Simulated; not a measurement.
# Pd3Sc, a composed functional: a self-consistent calculation at fixed positions

Program: an electronic-structure code (development build), plane waves with its own PAW datasets. The cell is a known structure type with other elements put in, at an estimated volume. It was generated, and needn't be a real material.

## Input

Lengths are in Å, energies in eV and positions fractional. Keys for the starting density, mixing and convergence are left out.

```yaml
crystal:
  lattice:
    - [3.998316, 0.0, 0.0]
    - [0.0, 3.998316, 0.0]
    - [0.0, 0.0, 3.998316]
  atoms:
    - { symbol: Pd, position: [0.0, 0.5, 0.5] }
    - { symbol: Pd, position: [0.5, 0.0, 0.5] }
    - { symbol: Pd, position: [0.5, 0.5, 0.0] }
    - { symbol: Sc, position: [0.0, 0.0, 0.0] }
kpoints:
  mp_grid: { grid: [3, 3, 3], shift: [0, 0, 0] }
magnetization:
  spin_polarized: false
scf:
  occupations: { method: fermi_dirac, width: 0.0907 }
hamiltonian:
  pseudopotentials: { kind: paw }
  xc: { preset: r2scan0, exx: 0.306 }
basis:
  ecutwfc: 500
```

## Result

The hybrid ran on the mesh above. Its free energy and density were then corrected to a 5×5×5 mesh, by adding the change that an r2SCAN run showed between the two meshes.

- Free energy: -23096.5439 eV per cell, -5774.1360 eV per atom (its zero depends on the PAW datasets)
- Valence electrons: 65
- k-points at the start of the run: 4
- Spin: not polarised

Electrons near each atom are the smooth valence density's integral over a sphere (radii in Å: Pd 1.40, Sc 1.40). The spheres may overlap, only waves up to 11 Å⁻¹ are summed, and the values aren't ionic charges.

| Atom | Electrons |
|---|---|
| Pd 1 | 17.47 |
| Pd 2 | 17.47 |
| Pd 3 | 17.47 |
| Sc 4 | 9.46 |

Long-wave Fourier components of the smooth valence density, as its integral over the cell times exp(-iG·r), in electrons:

| h k l | d, Å | Re | Im |
|---|---|---|---|
| 0 0 1 | 3.998 | -6.43 | 0.00 |
| 0 1 0 | 3.998 | -6.43 | 0.00 |
| 1 0 0 | 3.998 | -6.43 | 0.00 |
| 0 1 1 | 2.827 | -5.29 | 0.00 |
| 0 1 -1 | 2.827 | -5.29 | 0.00 |
| 1 0 1 | 2.827 | -5.29 | 0.00 |
| 1 0 -1 | 2.827 | -5.29 | 0.00 |
| 1 1 0 | 2.827 | -5.29 | 0.00 |
| 1 -1 0 | 2.827 | -5.29 | 0.00 |
| 1 1 1 | 2.308 | 31.8 | 0.00 |
| 1 1 -1 | 2.308 | 31.8 | 0.00 |
| 1 -1 1 | 2.308 | 31.8 | 0.00 |
| 1 -1 -1 | 2.308 | 31.8 | 0.00 |
| 0 0 2 | 1.999 | 26.3 | 0.00 |

This state isn't known to be the ground state.
